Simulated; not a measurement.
# Ho2Mo2C3, PBE: a self-consistent calculation at fixed positions

Program: an electronic-structure code (development build), plane waves with its own PAW datasets. The cell is a known structure type with other elements put in, at an estimated volume. It was generated, and needn't be a real material.

## Input

Lengths are in Å, energies in eV and positions fractional. Keys for the starting density, mixing and convergence are left out.

```yaml
crystal:
  lattice:
    - [0.0, 3.271532, 0.0]
    - [5.783036, -1.635766, 0.0]
    - [2.201217, 0.0, -5.158186]
  atoms:
    - { symbol: Ho, position: [0.39147, 0.78294, 0.81937] }
    - { symbol: Ho, position: [0.60853, 0.21706, 0.18063] }
    - { symbol: Mo, position: [0.15766, 0.31532, 0.6741] }
    - { symbol: Mo, position: [0.84234, 0.68468, 0.3259] }
    - { symbol: C, position: [0.2512, 0.5024, 0.268] }
    - { symbol: C, position: [0.7488, 0.4976, 0.732] }
    - { symbol: C, position: [0.0, 0.0, 0.0] }
kpoints:
  mp_grid: { grid: [6, 4, 4], shift: [0.5, 0.5, 0.5] }
magnetization:
  spin_polarized: false
scf:
  occupations: { method: methfessel_paxton, width: 0.0292 }
  lower_state_search: "off"
hamiltonian:
  pseudopotentials: { kind: paw }
  xc: pbe
basis:
  ecutwfc: 420
```

## Result

- Free energy: -33299.5853 eV per cell, -4757.0836 eV per atom (its zero depends on the PAW datasets)
- Energy extrapolated to zero smearing: -33299.5848 eV per cell
- Valence electrons: 82
- k-points at the start of the run: 48
- Spin: not polarised

Electrons near each atom are the smooth valence density's integral over a sphere (radii in Å: Ho 1.40, Mo 1.40, C 1.06). The spheres may overlap, only waves up to 11 Å⁻¹ are summed, and the values aren't ionic charges.

| Atom | Electrons |
|---|---|
| Ho 1 | 19.17 |
| Ho 2 | 19.17 |
| Mo 3 | 13.27 |
| Mo 4 | 13.27 |
| C 5 | 4.03 |
| C 6 | 4.03 |
| C 7 | 3.94 |

Long-wave Fourier components of the smooth valence density, as its integral over the cell times exp(-iG·r), in electrons:

| h k l | d, Å | Re | Im |
|---|---|---|---|
| 0 1 0 | 5.319 | -5.18 | 0.00 |
| 0 0 1 | 5.158 | 7.37 | 0.00 |
| 0 1 1 | 4.750 | -1.85 | 0.00 |
| 0 1 -1 | 3.138 | 20.1 | 0.00 |
| 1 0 0 | 3.127 | -10.3 | 0.00 |
| 1 -1 0 | 3.127 | -10.3 | 0.00 |
| 0 2 1 | 2.866 | -23.1 | 0.00 |
| 1 0 1 | 2.822 | 11.2 | 0.00 |
| 1 -1 -1 | 2.822 | 11.2 | 0.00 |
| 0 1 2 | 2.790 | -23.4 | 0.00 |
| 0 2 0 | 2.659 | -25.6 | 0.00 |
| 0 0 2 | 2.579 | -24.9 | 0.00 |
| 1 0 -1 | 2.547 | -28.4 | 0.00 |
| 1 -1 1 | 2.547 | -28.4 | 0.00 |

This state isn't known to be the ground state.
